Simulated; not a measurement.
# Dy3YbAu8, PBE: a self-consistent calculation at fixed positions

Program: an electronic-structure code (development build), plane waves with its own PAW datasets. The cell is a crystal's, with a point defect. It was generated, and needn't be a real material.

## Input

Lengths are in Å, energies in eV and positions fractional. Keys for the starting density, mixing and convergence are left out.

```yaml
crystal:
  lattice:
    - [-1.85097, 5.467881, 4.488008]
    - [5.549541, -1.841562, 4.510011]
    - [1.840592, 1.831184, -4.502851]
  atoms:
    - { symbol: Dy, position: [0.037747, 0.011273, 0.034692] }
    - { symbol: Dy, position: [0.02241, 0.503126, 0.508475] }
    - { symbol: Dy, position: [0.477676, 0.999321, 0.523042] }
    - { symbol: Yb, position: [0.512662, 0.512916, 0.026747] }
    - { symbol: Au, position: [0.174525, 0.173528, 0.625676] }
    - { symbol: Au, position: [0.174543, 0.644552, 0.174559] }
    - { symbol: Au, position: [0.660757, 0.152721, 0.200936] }
    - { symbol: Au, position: [0.693001, 0.659628, 0.667386] }
    - { symbol: Au, position: [0.368161, 0.343352, 0.367915] }
    - { symbol: Au, position: [0.376129, 0.863057, 0.878535] }
    - { symbol: Au, position: [0.852243, 0.344855, 0.870315] }
    - { symbol: Au, position: [0.85582, 0.859525, 0.323227] }
kpoints:
  mp_grid: { grid: [3, 3, 4], shift: [0.5, 0.0, 0.0] }
magnetization:
  spin_polarized: false
scf:
  occupations: { method: fermi_dirac }
  lower_state_search: "off"
hamiltonian:
  pseudopotentials: { kind: paw }
  xc: pbe
basis:
  ecutwfc: 420
```

## Result

- Free energy: -150802.3909 eV per cell, -12566.8659 eV per atom (its zero depends on the PAW datasets)
- Energy extrapolated to zero smearing: -150801.1143 eV per cell
- Valence electrons: 236
- k-points at the start of the run: 19
- Spin: not polarised

Electrons near each atom are the smooth valence density's integral over a sphere (radii in Å: Dy 1.40, Yb 1.40, Au 1.40). The spheres may overlap, only waves up to 11 Å⁻¹ are summed, and the values aren't ionic charges.

| Atom | Electrons |
|---|---|
| Dy 1 | 18.03 |
| Dy 2 | 18.01 |
| Dy 3 | 18.09 |
| Yb 4 | 22.13 |
| Au 5 | 18.03 |
| Au 6 | 17.94 |
| Au 7 | 17.96 |
| Au 8 | 17.89 |
| Au 9 | 17.96 |
| Au 10 | 17.99 |
| Au 11 | 17.89 |
| Au 12 | 17.89 |

Long-wave Fourier components of the smooth valence density, as its integral over the cell times exp(-iG·r), in electrons:

| h k l | d, Å | Re | Im |
|---|---|---|---|
| 0 1 0 | 6.841 | -3.01 | -2.56 |
| 1 0 0 | 6.755 | -6.84 | -4.85 |
| 1 -1 0 | 5.200 | 3.82 | -2.68 |
| 1 0 -1 | 4.654 | -3.20 | 6.83 |
| 0 1 -1 | 4.645 | -3.29 | 10.7 |
| 1 1 -1 | 4.501 | 0.02 | 5.01 |
| 0 0 1 | 4.496 | 1.17 | -10.9 |
| 1 1 0 | 4.490 | -3.21 | -4.41 |
| 0 2 0 | 3.421 | 23.8 | -2.82 |
| 1 -1 -1 | 3.416 | -2.68 | 7.27 |
| 0 2 -1 | 3.410 | 11.4 | 8.44 |
| 2 0 -1 | 3.396 | 12.6 | 1.70 |
| 1 -1 1 | 3.387 | 2.39 | -1.02 |
| 2 0 0 | 3.377 | 17.7 | 0.60 |

This state isn't known to be the ground state.
